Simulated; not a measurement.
# Ni2S2Tl, r2SCAN +U: a self-consistent calculation at fixed positions

Program: an electronic-structure code (development build), plane waves with its own PAW datasets. The cell matches entry 1538745 of the Crystallography Open Database, at 1.019 times its volume per atom.

## Input

Lengths are in Å, energies in eV and positions fractional. Keys for the starting density, mixing and convergence are left out.

```yaml
crystal:
  lattice:
    - [-1.90783371, 1.90783371, 6.42485139]
    - [1.90783371, -1.90783371, 6.42485139]
    - [1.90783371, 1.90783371, -6.42485139]
  atoms:
    - { symbol: Ni, position: [0.75, 0.25, 0.5], spin: 2.0 }
    - { symbol: Ni, position: [0.25, 0.75, 0.5], spin: 2.0 }
    - { symbol: S, position: [0.36, 0.36, 0.0], spin: 0.0 }
    - { symbol: S, position: [0.64, 0.64, 0.0], spin: 0.0 }
    - { symbol: Tl, position: [0.0, 0.0, 0.0], spin: 0.0 }
kpoints:
  mp_grid: { grid: [5, 5, 7], shift: [0.0, 0.0, 0.5] }
magnetization:
  spin_polarized: true
scf:
  occupations: { method: fermi_dirac }
hamiltonian:
  pseudopotentials: { kind: paw }
  xc: r2scan
  hubbard: { projectors: atomic, sites: [{ species: Ni, l: d, u_eff: 1.01 }] }
basis:
  ecutwfc: 500
```

## Result

- Free energy: -24961.6778 eV per cell, -4992.3356 eV per atom (its zero depends on the PAW datasets)
- Energy extrapolated to zero smearing: -24961.6398 eV per cell
- Valence electrons: 61
- k-points at the start of the run: 88 (the crystal's symmetry wasn't imposed)
- Spin: collinear
- Total spin moment of the cell: about 3.0 μB

Electrons near each atom are the smooth valence density's integral over a sphere (radii in Å: Ni 1.38, S 1.32, Tl 1.40). The spheres may overlap, only waves up to 11 Å⁻¹ are summed, and the values aren't ionic charges. The spin moments are the program's own, from other spheres that don't overlap.

| Atom | Electrons | Spin moment, μB |
|---|---|---|
| Ni 1 | 17.59 | 1.18 |
| Ni 2 | 17.59 | 1.18 |
| S 3 | 5.41 | 0.23 |
| S 4 | 5.41 | 0.23 |
| Tl 5 | 11.20 | 0.03 |

Long-wave Fourier components of the smooth valence density, as its integral over the cell times exp(-iG·r), in electrons:

| h k l | d, Å | Re | Im |
|---|---|---|---|
| 1 1 -1 | 6.425 | -24.3 | 0.00 |
| 0 1 0 | 3.658 | 3.85 | 0.00 |
| 0 1 -1 | 3.658 | 3.85 | 0.00 |
| 1 0 0 | 3.658 | 3.85 | 0.00 |
| 1 0 -1 | 3.658 | 3.85 | 0.00 |
| 2 2 -2 | 3.212 | 30.0 | 0.00 |
| 1 2 -2 | 2.849 | 10.7 | 0.02 |
| 1 2 -1 | 2.849 | 10.7 | 0.02 |
| 2 1 -2 | 2.849 | 10.7 | -0.02 |
| 2 1 -1 | 2.849 | 10.7 | -0.02 |
| 0 0 1 | 2.698 | -15.3 | 0.00 |
| 1 -1 0 | 2.698 | -15.3 | -0.03 |
| 0 2 -1 | 2.488 | 29.4 | -0.03 |
| 1 1 0 | 2.488 | 29.5 | 0.00 |

This state isn't known to be the ground state.
